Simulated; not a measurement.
# Ge8Li4Ca4, PBE: a self-consistent calculation at fixed positions

Program: an electronic-structure code (development build), plane waves with its own PAW datasets. The cell is a known structure type with other elements put in, then strained and with its atoms displaced. It was generated, and needn't be a real material.

## Input

Lengths are in Å, energies in eV and positions fractional. Keys for the starting density, mixing and convergence are left out.

```yaml
crystal:
  lattice:
    - [8.108181, -0.109418, -0.056663]
    - [-0.052104, 3.75048, -0.065936]
    - [-0.075906, -0.18549, 10.395942]
  atoms:
    - { symbol: Ge, position: [0.244488, 0.260324, 0.434749] }
    - { symbol: Ge, position: [0.259195, 0.748943, 0.922695] }
    - { symbol: Ge, position: [0.717874, 0.302608, 0.060612] }
    - { symbol: Ge, position: [0.772771, 0.708394, 0.554473] }
    - { symbol: Li, position: [0.988991, 0.270913, 0.639354] }
    - { symbol: Li, position: [0.481977, 0.675799, 0.105064] }
    - { symbol: Li, position: [0.483779, 0.278654, 0.873266] }
    - { symbol: Li, position: [0.012856, 0.762571, 0.362729] }
    - { symbol: Ge, position: [0.640366, 0.237931, 0.678491] }
    - { symbol: Ge, position: [0.835695, 0.796521, 0.160642] }
    - { symbol: Ge, position: [0.144312, 0.347386, 0.818263] }
    - { symbol: Ge, position: [0.30942, 0.734945, 0.334018] }
    - { symbol: Ca, position: [0.112875, 0.217213, 0.121229] }
    - { symbol: Ca, position: [0.368584, 0.785541, 0.629628] }
    - { symbol: Ca, position: [0.619247, 0.183726, 0.355863] }
    - { symbol: Ca, position: [0.857987, 0.725757, 0.875696] }
kpoints:
  mp_grid: { grid: [3, 5, 2], shift: [0.5, 0.5, 0.0] }
magnetization:
  spin_polarized: false
scf:
  occupations: { method: fermi_dirac }
  lower_state_search: "off"
hamiltonian:
  pseudopotentials: { kind: paw }
  xc: pbe
basis:
  ecutwfc: 420
```

## Result

- Free energy: -42450.4258 eV per cell, -2653.1516 eV per atom (its zero depends on the PAW datasets)
- Energy extrapolated to zero smearing: -42450.3438 eV per cell
- Valence electrons: 164
- k-points at the start of the run: 16
- Spin: not polarised

Electrons near each atom are the smooth valence density's integral over a sphere (radii in Å: Ge 1.40, Li 1.40, Ca 1.40). The spheres may overlap, only waves up to 11 Å⁻¹ are summed, and the values aren't ionic charges.

| Atom | Electrons |
|---|---|
| Ge 1 | 13.38 |
| Ge 2 | 13.44 |
| Ge 3 | 13.24 |
| Ge 4 | 13.00 |
| Li 5 | 2.92 |
| Li 6 | 2.79 |
| Li 7 | 2.89 |
| Li 8 | 2.87 |
| Ge 9 | 13.08 |
| Ge 10 | 13.26 |
| Ge 11 | 13.47 |
| Ge 12 | 13.42 |
| Ca 13 | 8.53 |
| Ca 14 | 8.56 |
| Ca 15 | 8.47 |
| Ca 16 | 8.55 |

Long-wave Fourier components of the smooth valence density, as its integral over the cell times exp(-iG·r), in electrons:

| h k l | d, Å | Re | Im |
|---|---|---|---|
| 0 0 1 | 10.390 | 1.29 | 1.71 |
| 1 0 0 | 8.105 | 0.44 | -1.47 |
| 1 0 -1 | 6.438 | 15.7 | 5.37 |
| 1 0 1 | 6.345 | 17.4 | 3.62 |
| 0 0 2 | 5.195 | 4.48 | 1.98 |
| 1 0 -2 | 4.404 | -45.5 | 1.81 |
| 1 0 2 | 4.344 | 44.3 | 4.11 |
| 2 0 0 | 4.053 | -53.6 | -4.29 |
| 2 0 -1 | 3.795 | -8.39 | -7.66 |
| 2 0 1 | 3.756 | 12.7 | 1.01 |
| 0 1 0 | 3.748 | -7.35 | 2.05 |
| 0 1 -1 | 3.566 | -11.0 | 9.16 |
| 0 1 1 | 3.486 | 3.01 | -8.00 |
| 0 0 3 | 3.463 | 0.09 | -5.88 |

This state isn't known to be the ground state.
